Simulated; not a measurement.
# Mn3Rh3Sb3, PBE: a self-consistent calculation at fixed positions

Program: an electronic-structure code (development build), plane waves with its own PAW datasets. The cell is a known structure type with other elements put in, then strained and with its atoms displaced. It was generated, and needn't be a real material.

## Input

Lengths are in Å, energies in eV and positions fractional. Keys for the starting density, mixing and convergence are left out.

```yaml
crystal:
  lattice:
    - [6.700686, -0.213282, 0.045182]
    - [-3.535051, 5.920136, 0.078652]
    - [0.025888, 0.066983, 4.184061]
  atoms:
    - { symbol: Mn, position: [0.571469, 0.018613, 0.465177] }
    - { symbol: Mn, position: [0.471661, 0.43372, 0.511351] }
    - { symbol: Mn, position: [0.038088, 0.618303, 0.544473] }
    - { symbol: Rh, position: [0.171776, 0.993465, 0.925513] }
    - { symbol: Rh, position: [0.705056, 0.711466, 0.989098] }
    - { symbol: Rh, position: [0.963065, 0.239508, 0.965395] }
    - { symbol: Sb, position: [0.958228, 0.990104, 0.484276] }
    - { symbol: Sb, position: [0.343334, 0.668596, 0.030553] }
    - { symbol: Sb, position: [0.652189, 0.309195, 0.08389] }
kpoints:
  mp_grid: { grid: [3, 3, 4], shift: [0.5, 0.0, 0.0] }
magnetization:
  spin_polarized: false
scf:
  occupations: { method: fermi_dirac }
  lower_state_search: "off"
hamiltonian:
  pseudopotentials: { kind: paw }
  xc: pbe
basis:
  ecutwfc: 420
```

## Result

- Free energy: -50353.3132 eV per cell, -5594.8126 eV per atom (its zero depends on the PAW datasets)
- Energy extrapolated to zero smearing: -50352.9806 eV per cell
- Valence electrons: 141
- k-points at the start of the run: 19
- Spin: not polarised

Electrons near each atom are the smooth valence density's integral over a sphere (radii in Å: Mn 1.40, Rh 1.40, Sb 1.40). The spheres may overlap, only waves up to 11 Å⁻¹ are summed, and the values aren't ionic charges.

| Atom | Electrons |
|---|---|
| Mn 1 | 14.38 |
| Mn 2 | 14.21 |
| Mn 3 | 14.10 |
| Rh 4 | 16.40 |
| Rh 5 | 16.61 |
| Rh 6 | 16.38 |
| Sb 7 | 13.44 |
| Sb 8 | 13.36 |
| Sb 9 | 13.45 |

Long-wave Fourier components of the smooth valence density, as its integral over the cell times exp(-iG·r), in electrons:

| h k l | d, Å | Re | Im |
|---|---|---|---|
| 1 -1 0 | 5.963 | 7.18 | -0.16 |
| 0 1 0 | 5.802 | 5.32 | 2.30 |
| 1 0 0 | 5.642 | 2.98 | 7.89 |
| 0 0 1 | 4.182 | 11.6 | 2.57 |
| 0 1 1 | 3.449 | -5.30 | 0.41 |
| 1 -2 0 | 3.445 | 3.33 | -5.03 |
| 1 -1 -1 | 3.431 | 2.34 | 0.50 |
| 1 -1 1 | 3.417 | 7.34 | 12.0 |
| 1 0 1 | 3.407 | 11.8 | 13.0 |
| 2 -1 0 | 3.345 | -1.21 | 5.90 |
| 0 1 -1 | 3.339 | 1.65 | -2.77 |
| 1 0 -1 | 3.314 | -4.16 | -11.1 |
| 1 1 0 | 3.260 | 20.7 | -0.96 |
| 2 -2 0 | 2.982 | 16.3 | -9.09 |

This state isn't known to be the ground state.
